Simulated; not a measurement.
# Cd2S4O10, PBE: a self-consistent calculation at fixed positions

Program: an electronic-structure code (development build), plane waves with its own PAW datasets. The cell is a known structure type with other elements put in, then strained and with its atoms displaced. It was generated, and needn't be a real material.

## Input

Lengths are in Å, energies in eV and positions fractional. Keys for the starting density, mixing and convergence are left out.

```yaml
crystal:
  lattice:
    - [4.017175, 5.368053, -0.066977]
    - [3.689052, -5.135448, -0.002307]
    - [2.881741, 0.115586, -5.212747]
  atoms:
    - { symbol: Cd, position: [0.589122, 0.41954, 0.755217] }
    - { symbol: Cd, position: [0.412752, 0.583267, 0.246808] }
    - { symbol: S, position: [0.281782, 0.016126, 0.381773] }
    - { symbol: S, position: [0.000699, 0.714789, 0.123568] }
    - { symbol: S, position: [0.718527, 0.995534, 0.620104] }
    - { symbol: S, position: [0.010316, 0.283804, 0.879136] }
    - { symbol: O, position: [0.460819, 0.91411, 0.29364] }
    - { symbol: O, position: [0.082479, 0.516732, 0.218701] }
    - { symbol: O, position: [0.532791, 0.072747, 0.720795] }
    - { symbol: O, position: [0.919371, 0.479775, 0.766438] }
    - { symbol: O, position: [0.406988, 0.276159, 0.165588] }
    - { symbol: O, position: [0.728023, 0.59834, 0.308841] }
    - { symbol: O, position: [0.591335, 0.730639, 0.810676] }
    - { symbol: O, position: [0.275323, 0.404932, 0.672239] }
    - { symbol: O, position: [0.082544, 0.919104, 0.247974] }
    - { symbol: O, position: [0.913197, 0.091216, 0.747146] }
kpoints:
  mp_grid: { grid: [3, 3, 4], shift: [0.0, 0.5, 0.0] }
magnetization:
  spin_polarized: false
scf:
  occupations: { method: gaussian, width: 0.069 }
  lower_state_search: "off"
hamiltonian:
  pseudopotentials: { kind: paw }
  xc: pbe
basis:
  ecutwfc: 420
```

## Result

- Free energy: -25782.0675 eV per cell, -1611.3792 eV per atom (its zero depends on the PAW datasets)
- Energy extrapolated to zero smearing: -25782.0675 eV per cell
- Valence electrons: 124
- k-points at the start of the run: 19
- Spin: not polarised

Electrons near each atom are the smooth valence density's integral over a sphere (radii in Å: Cd 1.40, S 1.32, O 0.95). The spheres may overlap, only waves up to 11 Å⁻¹ are summed, and the values aren't ionic charges.

| Atom | Electrons |
|---|---|
| Cd 1 | 18.93 |
| Cd 2 | 18.91 |
| S 3 | 7.08 |
| S 4 | 7.10 |
| S 5 | 7.61 |
| S 6 | 6.84 |
| O 7 | 5.84 |
| O 8 | 5.82 |
| O 9 | 5.92 |
| O 10 | 5.76 |
| O 11 | 5.90 |
| O 12 | 5.79 |
| O 13 | 5.93 |
| O 14 | 5.80 |
| O 15 | 5.78 |
| O 16 | 5.82 |

Long-wave Fourier components of the smooth valence density, as its integral over the cell times exp(-iG·r), in electrons:

| h k l | d, Å | Re | Im |
|---|---|---|---|
| 1 0 0 | 5.777 | -25.1 | -0.28 |
| 0 1 0 | 5.530 | -25.9 | 0.06 |
| 1 -1 0 | 5.244 | 13.1 | 0.88 |
| 0 0 1 | 5.186 | 0.18 | 0.30 |
| 1 0 1 | 5.096 | -24.9 | -0.57 |
| 0 1 1 | 4.876 | 20.6 | -0.18 |
| 1 1 1 | 3.788 | 2.08 | 0.25 |
| 1 -1 1 | 3.708 | 3.82 | -1.75 |
| 1 -1 -1 | 3.667 | -1.83 | -0.28 |
| 1 1 0 | 3.352 | 12.6 | -0.83 |
| 1 0 -1 | 3.231 | 29.7 | 0.34 |
| 0 1 -1 | 3.199 | -29.4 | -0.71 |
| 2 0 1 | 3.166 | 31.3 | -0.55 |
| 2 -1 0 | 3.163 | -4.04 | -0.35 |

This state isn't known to be the ground state.
